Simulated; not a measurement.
# SbSi3Pd, r2SCAN with spin-orbit coupling: a self-consistent calculation at fixed positions

Program: an electronic-structure code (development build), plane waves with its own PAW datasets. The cell is a known structure type with other elements put in, at an estimated volume. It was generated, and needn't be a real material.

## Input

Lengths are in Å, energies in eV and positions fractional. Keys for the starting density, mixing and convergence are left out.

```yaml
crystal:
  lattice:
    - [0.0, 4.407478, 0.0]
    - [4.407478, 0.0, 0.0]
    - [2.203739, 2.203739, -5.602953]
  atoms:
    - { symbol: Sb, position: [0.626, 0.626, 0.748] }
    - { symbol: Si, position: [0.752, 0.252, 0.496] }
    - { symbol: Si, position: [0.252, 0.752, 0.496] }
    - { symbol: Pd, position: [0.0, 0.0, 0.0], spin: 1, spin_axis: [0.34372, 0.34372, -0.87391] }
    - { symbol: Si, position: [0.391, 0.391, 0.218] }
kpoints:
  mp_grid: { grid: [5, 5, 3], shift: [0.0, 0.0, 0.5] }
magnetization:
  noncollinear: true
  spin_orbit: true
scf:
  occupations: { method: cold, width: 0.1572 }
hamiltonian:
  pseudopotentials: { kind: paw_fr }
  xc: r2scan
basis:
  ecutwfc: 500
```

## Result

- Free energy: -15378.9264 eV per cell, -3075.7853 eV per atom (its zero depends on the PAW datasets)
- Energy extrapolated to zero smearing: -15378.9268 eV per cell
- Valence electrons: 45
- k-points at the start of the run: 40
- Spin: spinor wavefunctions, with every site's spin moment under 0.01 μB

Electrons near each atom are the smooth valence density's integral over a sphere (radii in Å: Sb 1.40, Si 1.40, Pd 1.40). The spheres may overlap, only waves up to 11 Å⁻¹ are summed, and the values aren't ionic charges.

| Atom | Electrons |
|---|---|
| Sb 1 | 13.26 |
| Si 2 | 3.12 |
| Si 3 | 3.12 |
| Pd 4 | 16.98 |
| Si 5 | 3.07 |

Long-wave Fourier components of the smooth valence density, as its integral over the cell times exp(-iG·r), in electrons:

| h k l | d, Å | Re | Im |
|---|---|---|---|
| 0 0 1 | 5.603 | 10.7 | 9.66 |
| 0 1 0 | 4.102 | 4.97 | 6.52 |
| 0 1 1 | 4.102 | 4.97 | -6.52 |
| 1 0 0 | 4.102 | 4.97 | 6.52 |
| 1 0 1 | 4.102 | 4.97 | -6.52 |
| 1 1 1 | 3.117 | 20.0 | 0.00 |
| 1 -1 0 | 3.117 | 20.0 | 0.00 |
| 0 1 2 | 2.850 | 17.8 | -5.14 |
| 0 1 -1 | 2.850 | 17.8 | 5.14 |
| 1 0 2 | 2.850 | 17.8 | -5.14 |
| 1 0 -1 | 2.850 | 17.8 | 5.14 |
| 0 0 2 | 2.801 | 3.58 | -0.46 |
| 1 1 0 | 2.724 | 12.3 | -7.48 |
| 1 1 2 | 2.724 | 12.3 | 7.48 |

This state isn't known to be the ground state.
